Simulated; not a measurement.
# LuSe2Cs, PBE: a self-consistent calculation at fixed positions

Program: an electronic-structure code (development build), plane waves with its own PAW datasets. The cell is a known structure type with other elements put in, at an estimated volume. It was generated, and needn't be a real material.

## Input

Lengths are in Å, energies in eV and positions fractional. Keys for the starting density, mixing and convergence are left out.

```yaml
crystal:
  lattice:
    - [2.078097, 3.599363, 0.0]
    - [-2.078097, 3.599363, 0.0]
    - [0.0, -2.399575, 7.927773]
  atoms:
    - { symbol: Lu, position: [0.5, 0.5, 0.5] }
    - { symbol: Se, position: [0.2303, 0.2303, 0.6909] }
    - { symbol: Se, position: [0.7697, 0.7697, 0.3091] }
    - { symbol: Cs, position: [0.0, 0.0, 0.0] }
kpoints:
  mp_grid: { grid: [5, 5, 3], shift: [0.5, 0.5, 0.5] }
magnetization:
  spin_polarized: false
scf:
  occupations: { method: fermi_dirac, width: 0.0262 }
  lower_state_search: "off"
hamiltonian:
  pseudopotentials: { kind: paw }
  xc: pbe
basis:
  ecutwfc: 420
```

## Result

- Free energy: -31347.9091 eV per cell, -7836.9773 eV per atom (its zero depends on the PAW datasets)
- Energy extrapolated to zero smearing: -31347.9091 eV per cell
- Valence electrons: 66
- k-points at the start of the run: 24
- Spin: not polarised

Electrons near each atom are the smooth valence density's integral over a sphere (radii in Å: Lu 1.40, Se 1.40, Cs 1.40). The spheres may overlap, only waves up to 11 Å⁻¹ are summed, and the values aren't ionic charges.

| Atom | Electrons |
|---|---|
| Lu 1 | 22.80 |
| Se 2 | 15.14 |
| Se 3 | 15.14 |
| Cs 4 | 6.72 |

Long-wave Fourier components of the smooth valence density, as the integral over the cell of the density times exp(-iG·r), in electrons:

| h k l | d, Å | Re | Im |
|---|---|---|---|
| 0 0 1 | 7.928 | -26.8 | 0.00 |
| 0 0 2 | 3.964 | 5.35 | 0.00 |
| 0 1 0 | 3.559 | -11.7 | 0.00 |
| 1 0 0 | 3.559 | -11.7 | 0.00 |
| 1 1 -1 | 3.559 | -11.7 | 0.00 |
| 0 1 -1 | 3.445 | -0.84 | 0.00 |
| 1 0 -1 | 3.445 | -0.84 | 0.00 |
| 1 1 0 | 3.445 | -0.84 | 0.00 |
| 0 1 1 | 3.079 | 40.2 | 0.00 |
| 1 0 1 | 3.079 | 40.2 | 0.00 |
| 1 1 -2 | 3.079 | 40.2 | 0.00 |
| 1 1 1 | 2.870 | -1.69 | 0.00 |
| 0 1 -2 | 2.870 | -1.69 | 0.00 |
| 1 0 -2 | 2.870 | -1.69 | 0.00 |

This state isn't known to be the ground state.
